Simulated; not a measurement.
# BaTiO3, a composed functional: a self-consistent calculation at fixed positions

Program: an electronic-structure code (development build), plane waves with its own PAW datasets. The cell matches entry 2100859 of the Crystallography Open Database, at 1.037 times its volume per atom.

## Input

Lengths are in Å, energies in eV and positions fractional. Keys for the starting density, mixing and convergence are left out.

```yaml
crystal:
  lattice:
    - [4.04797669, 0.0, 0.0]
    - [0.0, 4.04797669, 0.0]
    - [0.0, 0.0, 4.06639591]
  atoms:
    - { symbol: Ba, position: [0.0, 0.0, 0.0] }
    - { symbol: Ti, position: [0.5, 0.5, 0.49] }
    - { symbol: O, position: [0.5, 0.5, 0.019] }
    - { symbol: O, position: [0.5, 0.0, 0.517] }
    - { symbol: O, position: [0.0, 0.5, 0.517] }
kpoints:
  mp_grid: { grid: [5, 5, 5], shift: [0.5, 0.5, 0.0] }
magnetization:
  spin_polarized: false
scf:
  occupations: { method: fermi_dirac }
  lower_state_search: "off"
hamiltonian:
  pseudopotentials: { kind: paw }
  xc: { exchange: r2scan, correlation: pbe }
basis:
  ecutwfc: 500
```

## Result

- Free energy: -10183.2249 eV per cell, -2036.6450 eV per atom (its zero depends on the PAW datasets)
- Energy extrapolated to zero smearing: -10183.2249 eV per cell
- Valence electrons: 40
- k-points at the start of the run: 18
- Spin: not polarised

Electrons near each atom are the smooth valence density's integral over a sphere (radii in Å: Ba 1.40, Ti 1.40, O 0.95). The spheres may overlap, only waves up to 11 Å⁻¹ are summed, and the values aren't ionic charges.

| Atom | Electrons |
|---|---|
| Ba 1 | 7.41 |
| Ti 2 | 11.46 |
| O 3 | 5.74 |
| O 4 | 5.73 |
| O 5 | 5.73 |

Long-wave Fourier components of the smooth valence density, as its integral over the cell times exp(-iG·r), in electrons:

| h k l | d, Å | Re | Im |
|---|---|---|---|
| 0 0 1 | 4.066 | -8.50 | -0.07 |
| 0 1 0 | 4.048 | -8.52 | 0.00 |
| 1 0 0 | 4.048 | -8.52 | 0.00 |
| 0 1 1 | 2.869 | 5.58 | 0.98 |
| 0 1 -1 | 2.869 | 5.58 | -0.98 |
| 1 0 1 | 2.869 | 5.58 | 0.98 |
| 1 0 -1 | 2.869 | 5.58 | -0.98 |
| 1 1 0 | 2.862 | 5.53 | 0.00 |
| 1 -1 0 | 2.862 | 5.53 | 0.00 |
| 1 1 1 | 2.341 | 7.22 | -1.61 |
| 1 1 -1 | 2.341 | 7.22 | 1.61 |
| 1 -1 1 | 2.341 | 7.22 | -1.61 |
| 1 -1 -1 | 2.341 | 7.22 | 1.61 |
| 0 0 2 | 2.033 | 14.9 | -1.48 |

This state isn't known to be the ground state.
